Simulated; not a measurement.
# PtLu, r2SCAN: a self-consistent calculation at fixed positions

Program: an electronic-structure code (development build), plane waves with its own PAW datasets. The cell is a known structure type with other elements put in, at an estimated volume. It was generated, and needn't be a real material.

## Input

Lengths are in Å, energies in eV and positions fractional. Keys for the starting density, mixing and convergence are left out.

```yaml
crystal:
  lattice:
    - [3.442799, 0.0, 0.0]
    - [0.0, 3.442799, 0.0]
    - [0.0, 0.0, 3.442799]
  atoms:
    - { symbol: Pt, position: [0.5, 0.5, 0.5] }
    - { symbol: Lu, position: [0.0, 0.0, 0.0] }
kpoints:
  mp_grid: { grid: [5, 5, 5], shift: [0.0, 0.0, 0.0] }
magnetization:
  spin_polarized: false
scf:
  occupations: { method: fermi_dirac }
  lower_state_search: "off"
hamiltonian:
  pseudopotentials: { kind: paw }
  xc: r2scan
basis:
  ecutwfc: 500
```

## Result

- Free energy: -27283.0690 eV per cell, -13641.5345 eV per atom (its zero depends on the PAW datasets)
- Energy extrapolated to zero smearing: -27283.0480 eV per cell
- Valence electrons: 43
- k-points at the start of the run: 10
- Spin: not polarised

Electrons near each atom are the smooth valence density's integral over a sphere (radii in Å: Pt 1.40, Lu 1.40). The spheres may overlap, only waves up to 11 Å⁻¹ are summed, and the values aren't ionic charges.

| Atom | Electrons |
|---|---|
| Pt 1 | 17.04 |
| Lu 2 | 22.90 |

Long-wave Fourier components of the smooth valence density, as the integral over the cell of the density times exp(-iG·r), in electrons:

| h k l | d, Å | Re | Im |
|---|---|---|---|
| 0 0 1 | 3.443 | 6.21 | 0.00 |
| 0 1 0 | 3.443 | 6.21 | 0.00 |
| 1 0 0 | 3.443 | 6.21 | 0.00 |
| 0 1 1 | 2.434 | 23.5 | 0.00 |
| 0 1 -1 | 2.434 | 23.5 | 0.00 |
| 1 0 1 | 2.434 | 23.5 | 0.00 |
| 1 0 -1 | 2.434 | 23.5 | 0.00 |
| 1 1 0 | 2.434 | 23.5 | 0.00 |
| 1 -1 0 | 2.434 | 23.5 | 0.00 |
| 1 1 1 | 1.988 | 6.31 | 0.00 |
| 1 1 -1 | 1.988 | 6.31 | 0.00 |
| 1 -1 1 | 1.988 | 6.31 | 0.00 |
| 1 -1 -1 | 1.988 | 6.31 | 0.00 |
| 0 0 2 | 1.721 | 15.2 | 0.00 |

This state isn't known to be the ground state.
